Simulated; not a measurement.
# S5Mo2Li3, r2SCAN: a self-consistent calculation at fixed positions

Program: an electronic-structure code (development build), plane waves with its own PAW datasets. The system is an isolated atom, molecule or cluster in a periodic box.

## Input

Lengths are in Å, energies in eV and positions fractional. Keys for the starting density, mixing and convergence are left out.

```yaml
crystal:
  lattice:
    - [13.121134, 0.0, 0.0]
    - [0.0, 13.425483, 0.0]
    - [0.0, 0.0, 13.524297]
  atoms:
    - { symbol: S, position: [0.499999768, 0.683120153, 0.480659349] }
    - { symbol: Mo, position: [0.42792097, 0.619840265, 0.629137258], spin: 2 }
    - { symbol: S, position: [0.351707603, 0.499310322, 0.505995712] }
    - { symbol: Mo, position: [0.500507752, 0.426249977, 0.55988991], spin: 2 }
    - { symbol: S, position: [0.487341526, 0.316879847, 0.685435408] }
    - { symbol: Li, position: [0.324229973, 0.635845223, 0.426205367] }
    - { symbol: S, position: [0.554997639, 0.468686512, 0.396775884] }
    - { symbol: Li, position: [0.413586082, 0.420636781, 0.335266642] }
    - { symbol: Li, position: [0.534860261, 0.640328566, 0.314564592] }
    - { symbol: S, position: [0.675770027, 0.680643769, 0.366005273] }
kpoints:
  mp_grid: { grid: [1, 1, 1], shift: [0.0, 0.0, 0.0] }
magnetization:
  spin_polarized: true
scf:
  occupations: { method: gaussian, width: 0.0101 }
hamiltonian:
  pseudopotentials: { kind: paw }
  xc: r2scan
basis:
  ecutwfc: 500
```

## Result

- Free energy: -15075.8077 eV per cell, -1507.5808 eV per atom (its zero depends on the PAW datasets)
- Energy extrapolated to zero smearing: -15075.8077 eV per cell
- Valence electrons: 67
- k-points at the start of the run: 1
- Spin: collinear
- Total spin moment of the cell: about 1.0 μB

Electrons near each atom are the smooth valence density's integral over a sphere (radii in Å: S 1.32, Mo 1.40, Li 1.40). The spheres may overlap, only waves up to 11 Å⁻¹ are summed, and the values aren't ionic charges. The spin moments are the program's own, from other spheres that don't overlap.

| Atom | Electrons | Spin moment, μB |
|---|---|---|
| S 1 | 5.26 | -0.13 |
| Mo 2 | 12.38 | 2.11 |
| S 3 | 5.49 | -0.01 |
| Mo 4 | 12.55 | -0.83 |
| S 5 | 5.24 | 0.11 |
| Li 6 | 2.74 | 0.00 |
| S 7 | 5.34 | -0.01 |
| Li 8 | 2.68 | 0.00 |
| Li 9 | 3.09 | 0.00 |
| S 10 | 5.05 | -0.45 |

Long-wave Fourier components of the smooth valence density, as its integral over the cell times exp(-iG·r), in electrons:

| h k l | d, Å | Re | Im |
|---|---|---|---|
| 0 0 1 | 13.524 | -49.6 | 5.67 |
| 0 1 0 | 13.425 | -46.6 | 10.1 |
| 1 0 0 | 13.121 | -55.1 | -6.45 |
| 0 1 1 | 9.528 | 41.8 | -12.2 |
| 0 1 -1 | 9.528 | 29.5 | -4.58 |
| 1 0 1 | 9.417 | 49.0 | -1.78 |
| 1 0 -1 | 9.417 | 32.2 | 14.0 |
| 1 1 0 | 9.384 | 38.2 | 1.74 |
| 1 -1 0 | 9.384 | 38.9 | 12.2 |
| 1 1 1 | 7.710 | -38.8 | 9.03 |
| 1 1 -1 | 7.710 | -21.2 | -11.6 |
| 1 -1 1 | 7.710 | -29.4 | -11.9 |
| 1 -1 -1 | 7.710 | -28.0 | -10.2 |
| 0 0 2 | 6.762 | 14.8 | -6.98 |

This state isn't known to be the ground state.
